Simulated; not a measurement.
# UFe3B2, PBE +U: a self-consistent calculation at fixed positions

Program: an electronic-structure code (development build), plane waves with its own PAW datasets. The cell matches entry 1510697 of the Crystallography Open Database, at 1.005 times its volume per atom.

## Input

Lengths are in Å, energies in eV and positions fractional. Keys for the starting density, mixing and convergence are left out.

```yaml
crystal:
  lattice:
    - [5.05951753, 0.0, 0.0]
    - [-2.52975877, 4.38166639, 0.0]
    - [0.0, 0.0, 3.00205386]
  atoms:
    - { symbol: U, position: [0.0, 0.0, 0.0] }
    - { symbol: Fe, position: [0.5, 0.0, 0.5] }
    - { symbol: Fe, position: [0.5, 0.5, 0.5] }
    - { symbol: Fe, position: [0.0, 0.5, 0.5] }
    - { symbol: B, position: [0.3333, 0.6667, 0.0] }
    - { symbol: B, position: [0.6666, 0.3333, 0.0] }
kpoints:
  mp_grid: { grid: [4, 4, 6], shift: [0.0, 0.0, 0.0] }
magnetization:
  spin_polarized: true
scf:
  occupations: { method: fermi_dirac }
hamiltonian:
  pseudopotentials: { kind: paw }
  xc: pbe
  hubbard:
    projectors: all-electron-ortho-atomic
    sites: [{ species: U, l: f, u_eff: 5.18 }]
basis:
  ecutwfc: 420
```

## Result

- Free energy: -27843.0319 eV per cell, -4640.5053 eV per atom (its zero depends on the PAW datasets)
- Energy extrapolated to zero smearing: -27842.9473 eV per cell
- Valence electrons: 68
- k-points at the start of the run: 28
- Spin: collinear
- Total spin moment of the cell: about -0.3 μB

Electrons near each atom are the smooth valence density's integral over a sphere (radii in Å: U 1.40, Fe 1.40, B 1.15). The spheres may overlap, only waves up to 11 Å⁻¹ are summed, and the values aren't ionic charges. The spin moments are the program's own, from other spheres that don't overlap.

| Atom | Electrons | Spin moment, μB |
|---|---|---|
| U 1 | 11.02 | 2.04 |
| Fe 2 | 16.51 | -0.90 |
| Fe 3 | 16.50 | -0.90 |
| Fe 4 | 16.50 | -0.90 |
| B 5 | 3.14 | 0.05 |
| B 6 | 3.14 | 0.05 |

Eigenvalues of the Hubbard occupation matrices (spin up; spin down):

- U 1 5f: 0.04 0.07 0.07 0.09 0.09 0.95 0.95; 0.02 0.03 0.03 0.03 0.04 0.04 0.04

Long-wave Fourier components of the smooth valence density, as the integral over the cell of the density times exp(-iG·r), in electrons:

| h k l | d, Å | Re | Im |
|---|---|---|---|
| 1 -1 0 | 4.382 | -6.90 | 0.00 |
| 1 0 0 | 4.382 | -6.90 | 0.00 |
| 0 1 0 | 4.382 | -6.90 | 0.00 |
| 0 0 1 | 3.002 | -26.2 | 0.00 |
| 2 -1 0 | 2.530 | -4.46 | 0.00 |
| 1 1 0 | 2.530 | -4.46 | 0.00 |
| 1 -2 0 | 2.530 | -4.46 | 0.00 |
| 1 0 1 | 2.477 | 12.8 | 0.00 |
| 1 0 -1 | 2.477 | 12.8 | 0.00 |
| 1 -1 1 | 2.477 | 12.8 | 0.00 |
| 1 -1 -1 | 2.477 | 12.8 | 0.00 |
| 0 1 1 | 2.477 | 12.8 | 0.00 |
| 0 1 -1 | 2.477 | 12.8 | 0.00 |
| 2 -2 0 | 2.191 | 29.2 | 0.00 |

This state isn't known to be the ground state. An open f shell has many self-consistent states, and a run often ends in a higher one.
